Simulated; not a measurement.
# Cu2Sb2As2S6, r2SCAN: a self-consistent calculation at fixed positions

Program: an electronic-structure code (development build), plane waves with its own PAW datasets. The cell is a known structure type with other elements put in, at an estimated volume. It was generated, and needn't be a real material.

## Input

Lengths are in Å, energies in eV and positions fractional. Keys for the starting density, mixing and convergence are left out.

```yaml
crystal:
  lattice:
    - [-7.748095, 0.0, 0.0]
    - [-1.41507, -5.654246, 3.012628]
    - [-1.41507, 5.654246, 3.012628]
  atoms:
    - { symbol: Cu, position: [0.75, 0.9779, 0.0221] }
    - { symbol: Cu, position: [0.25, 0.0221, 0.9779] }
    - { symbol: Sb, position: [0.2109, 0.7083, 0.3415] }
    - { symbol: Sb, position: [0.7109, 0.3415, 0.7083] }
    - { symbol: As, position: [0.7126, 0.6672, 0.3718] }
    - { symbol: As, position: [0.2126, 0.3718, 0.6672] }
    - { symbol: S, position: [0.5786, 0.4229, 0.4407] }
    - { symbol: S, position: [0.0786, 0.4407, 0.4229] }
    - { symbol: S, position: [0.0172, 0.1856, 0.7538] }
    - { symbol: S, position: [0.5172, 0.7538, 0.1856] }
    - { symbol: S, position: [0.5631, 0.0225, 0.7669] }
    - { symbol: S, position: [0.0631, 0.7669, 0.0225] }
kpoints:
  mp_grid: { grid: [3, 4, 4], shift: [0.0, 0.0, 0.0] }
magnetization:
  spin_polarized: false
scf:
  occupations: { method: methfessel_paxton, width: 0.0222 }
  lower_state_search: "off"
hamiltonian:
  pseudopotentials: { kind: paw }
  xc: r2scan
total_charge: 2
basis:
  ecutwfc: 500
```

## Result

- Free energy: -41439.7225 eV per cell, -3453.3102 eV per atom (its zero depends on the PAW datasets)
- Energy extrapolated to zero smearing: -41439.7225 eV per cell
- Valence electrons: 132
- k-points at the start of the run: 17
- Spin: not polarised

Electrons near each atom are the smooth valence density's integral over a sphere (radii in Å: Cu 1.40, Sb 1.40, As 1.40, S 1.32). The spheres may overlap, only waves up to 11 Å⁻¹ are summed, and the values aren't ionic charges.

| Atom | Electrons |
|---|---|
| Cu 1 | 18.04 |
| Cu 2 | 18.04 |
| Sb 3 | 12.89 |
| Sb 4 | 12.89 |
| As 5 | 14.05 |
| As 6 | 14.05 |
| S 7 | 5.36 |
| S 8 | 5.36 |
| S 9 | 5.31 |
| S 10 | 5.31 |
| S 11 | 5.26 |
| S 12 | 5.26 |

Long-wave Fourier components of the smooth valence density, as its integral over the cell times exp(-iG·r), in electrons:

| h k l | d, Å | Re | Im |
|---|---|---|---|
| 0 1 -1 | 5.654 | 10.1 | 0.00 |
| 0 0 1 | 5.318 | 7.78 | 3.86 |
| 0 1 0 | 5.318 | 7.78 | 3.86 |
| 1 0 1 | 5.302 | 4.07 | 2.40 |
| 1 1 0 | 5.302 | -4.07 | -2.40 |
| 1 1 -1 | 4.402 | -0.38 | 4.60 |
| 1 -1 1 | 4.402 | 0.38 | -4.60 |
| 1 0 -1 | 3.632 | -1.40 | -2.60 |
| 1 -1 0 | 3.632 | 1.40 | 2.60 |
| 2 0 1 | 3.617 | -10.5 | 10.0 |
| 2 1 0 | 3.617 | -10.5 | 10.0 |
| 2 0 0 | 3.506 | -53.2 | -30.4 |
| 0 1 -2 | 3.196 | 52.0 | 10.7 |
| 0 2 -1 | 3.196 | 52.0 | -10.7 |

This state isn't known to be the ground state.
